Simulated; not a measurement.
# CCl4, revPBE: a self-consistent calculation at fixed positions

Program: an electronic-structure code (development build), plane waves with its own PAW datasets. The system is an isolated atom, molecule or cluster in a periodic box.

## Input

Lengths are in Å, energies in eV and positions fractional. Keys for the starting density, mixing and convergence are left out.

```yaml
crystal:
  lattice:
    - [9.782251, 0.0, 0.0]
    - [0.0, 9.979689, 0.0]
    - [0.0, 0.0, 9.803516]
  atoms:
    - { symbol: C, position: [0.547128276, 0.510405931, 0.528760185] }
    - { symbol: Cl, position: [0.575694497, 0.359473007, 0.577170588] }
    - { symbol: Cl, position: [0.633271612, 0.544534925, 0.365932896] }
    - { symbol: Cl, position: [0.366728388, 0.548869119, 0.484205234] }
    - { symbol: Cl, position: [0.627978695, 0.640526993, 0.634067104] }
kpoints:
  mp_grid: { grid: [1, 1, 1], shift: [0.0, 0.0, 0.0] }
magnetization:
  spin_polarized: false
scf:
  occupations: { method: cold, width: 0.0294 }
  lower_state_search: "off"
hamiltonian:
  pseudopotentials: { kind: paw }
  xc: revpbe
basis:
  ecutwfc: 420
```

## Result

- Free energy: -4581.1389 eV per cell, -916.2278 eV per atom (its zero depends on the PAW datasets)
- Energy extrapolated to zero smearing: -4581.1389 eV per cell
- Valence electrons: 32
- k-points at the start of the run: 1
- Spin: not polarised

Electrons near each atom are the smooth valence density's integral over a sphere (radii in Å: C 1.06, Cl 1.28). The spheres may overlap, only waves up to 11 Å⁻¹ are summed, and the values aren't ionic charges.

| Atom | Electrons |
|---|---|
| C 1 | 4.20 |
| Cl 2 | 6.56 |
| Cl 3 | 6.30 |
| Cl 4 | 6.25 |
| Cl 5 | 6.27 |

Long-wave Fourier components of the smooth valence density, as its integral over the cell times exp(-iG·r), in electrons:

| h k l | d, Å | Re | Im |
|---|---|---|---|
| 0 1 0 | 9.980 | -24.6 | 4.12 |
| 0 0 1 | 9.803 | -24.6 | 2.99 |
| 1 0 0 | 9.782 | -22.7 | 8.74 |
| 0 1 1 | 6.994 | 19.2 | -2.61 |
| 0 1 -1 | 6.994 | 19.1 | -1.87 |
| 1 1 0 | 6.986 | 16.1 | -7.42 |
| 1 -1 0 | 6.986 | 18.6 | -3.89 |
| 1 0 1 | 6.925 | 15.9 | -7.66 |
| 1 0 -1 | 6.925 | 19.4 | -2.14 |
| 1 1 1 | 5.689 | -13.8 | 3.66 |
| 1 1 -1 | 5.689 | -13.6 | 3.45 |
| 1 -1 1 | 5.689 | -13.0 | 3.67 |
| 1 -1 -1 | 5.689 | -14.2 | 0.67 |
| 0 2 0 | 4.990 | 9.98 | -6.36 |

This state isn't known to be the ground state.
